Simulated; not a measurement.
# S4Te2, Hartree-Fock: a self-consistent calculation at fixed positions

Program: an electronic-structure code (development build), plane waves with its own PAW datasets. The cell is a known structure type with other elements put in, at an estimated volume. It was generated, and needn't be a real material.

## Input

Lengths are in Å, energies in eV and positions fractional. Keys for the starting density, mixing and convergence are left out.

```yaml
crystal:
  lattice:
    - [5.604119, 0.0, 0.0]
    - [0.0, 5.604119, 0.0]
    - [0.0, 0.0, 4.411828]
  atoms:
    - { symbol: S, position: [0.327, 0.327, 0.0] }
    - { symbol: S, position: [0.173, 0.827, 0.5] }
    - { symbol: S, position: [0.673, 0.673, 0.0] }
    - { symbol: S, position: [0.827, 0.173, 0.5] }
    - { symbol: Te, position: [0.0, 0.0, 0.0] }
    - { symbol: Te, position: [0.5, 0.5, 0.5] }
kpoints:
  mp_grid: { grid: [2, 2, 3], shift: [0, 0, 0] }
magnetization:
  spin_polarized: false
scf:
  occupations: { method: fermi_dirac, width: 0.0514 }
hamiltonian:
  pseudopotentials: { kind: paw }
  xc: hf
basis:
  ecutwfc: 420
```

## Result

The hybrid ran on the mesh above. Its free energy and density were then corrected to a 3×3×4 mesh, by adding the change that a PBE run showed between the two meshes.

- Free energy: -17380.3459 eV per cell, -2896.7243 eV per atom (its zero depends on the PAW datasets)
- Valence electrons: 56
- k-points at the start of the run: 6
- Spin: not polarised

Electrons near each atom are the smooth valence density's integral over a sphere (radii in Å: S 1.32, Te 1.40). The spheres may overlap, only waves up to 11 Å⁻¹ are summed, and the values aren't ionic charges.

| Atom | Electrons |
|---|---|
| S 1 | 5.43 |
| S 2 | 5.43 |
| S 3 | 5.43 |
| S 4 | 5.43 |
| Te 5 | 13.77 |
| Te 6 | 13.77 |

Long-wave Fourier components of the smooth valence density, as its integral over the cell times exp(-iG·r), in electrons:

| h k l | d, Å | Re | Im |
|---|---|---|---|
| 1 1 0 | 3.963 | 25.3 | 0.00 |
| 1 -1 0 | 3.963 | 25.3 | 0.00 |
| 0 1 1 | 3.466 | 14.3 | 0.00 |
| 0 1 -1 | 3.466 | 14.3 | 0.00 |
| 1 0 1 | 3.466 | 14.3 | 0.00 |
| 1 0 -1 | 3.466 | 14.3 | 0.00 |
| 1 1 1 | 2.948 | -8.18 | 0.00 |
| 1 1 -1 | 2.948 | -8.18 | 0.00 |
| 1 -1 1 | 2.948 | 8.18 | 0.00 |
| 1 -1 -1 | 2.948 | 8.18 | 0.00 |
| 0 2 0 | 2.802 | 12.3 | 0.00 |
| 2 0 0 | 2.802 | 12.3 | 0.00 |
| 1 2 0 | 2.506 | 5.12 | 0.00 |
| 1 -2 0 | 2.506 | -5.12 | 0.00 |

This state isn't known to be the ground state.
